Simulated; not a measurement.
# Os4I2, PBE with spin-orbit coupling: a self-consistent calculation at fixed positions

Program: an electronic-structure code (development build), plane waves with its own PAW datasets. The cell is a known structure type with other elements put in, at an estimated volume. It was generated, and needn't be a real material.

## Input

Lengths are in Å, energies in eV and positions fractional. Keys for the starting density, mixing and convergence are left out.

```yaml
crystal:
  lattice:
    - [0.0, 4.071969, 4.071969]
    - [4.071969, 0.0, 4.071969]
    - [4.071969, 4.071969, 0.0]
  atoms:
    - { symbol: Os, position: [0.625, 0.625, 0.625] }
    - { symbol: Os, position: [0.125, 0.625, 0.625] }
    - { symbol: Os, position: [0.625, 0.625, 0.125] }
    - { symbol: Os, position: [0.625, 0.125, 0.625] }
    - { symbol: I, position: [0.0, 0.0, 0.0] }
    - { symbol: I, position: [0.25, 0.25, 0.25] }
kpoints:
  mp_grid: { grid: [4, 4, 4], shift: [0.0, 0.0, 0.0] }
magnetization:
  noncollinear: true
  spin_orbit: true
scf:
  occupations: { method: methfessel_paxton, width: 0.0883 }
hamiltonian:
  pseudopotentials: { kind: paw_fr }
  xc: pbe
basis:
  ecutwfc: 420
```

## Result

- Free energy: -60675.1031 eV per cell, -10112.5172 eV per atom (its zero depends on the PAW datasets)
- Energy extrapolated to zero smearing: -60675.1000 eV per cell
- Valence electrons: 98
- k-points at the start of the run: 8
- Spin: spinor wavefunctions, with every site's spin moment under 0.01 μB

Electrons near each atom are the smooth valence density's integral over a sphere (radii in Å: Os 1.40, I 1.40). The spheres may overlap, only waves up to 11 Å⁻¹ are summed, and the values aren't ionic charges.

| Atom | Electrons |
|---|---|
| Os 1 | 14.43 |
| Os 2 | 14.43 |
| Os 3 | 14.43 |
| Os 4 | 14.43 |
| I 5 | 14.86 |
| I 6 | 14.86 |

Long-wave Fourier components of the smooth valence density, as its integral over the cell times exp(-iG·r), in electrons:

| h k l | d, Å | Re | Im |
|---|---|---|---|
| 0 0 1 | 4.702 | -4.31 | 4.31 |
| 0 1 0 | 4.702 | -4.31 | 4.31 |
| 1 0 0 | 4.702 | -4.31 | 4.31 |
| 1 1 1 | 4.702 | -4.31 | -4.31 |
| 0 1 -1 | 2.879 | 19.4 | 0.00 |
| 1 0 -1 | 2.879 | 19.4 | 0.00 |
| 1 1 2 | 2.879 | 19.4 | 0.00 |
| 1 2 1 | 2.879 | 19.4 | 0.00 |
| 1 -1 0 | 2.879 | 19.4 | 0.00 |
| 2 1 1 | 2.879 | 19.4 | 0.00 |
| 0 1 2 | 2.455 | 18.3 | 18.3 |
| 0 2 1 | 2.455 | 18.3 | 18.3 |
| 1 0 2 | 2.455 | 18.3 | 18.3 |
| 1 1 -1 | 2.455 | 18.3 | -18.3 |

This state isn't known to be the ground state.
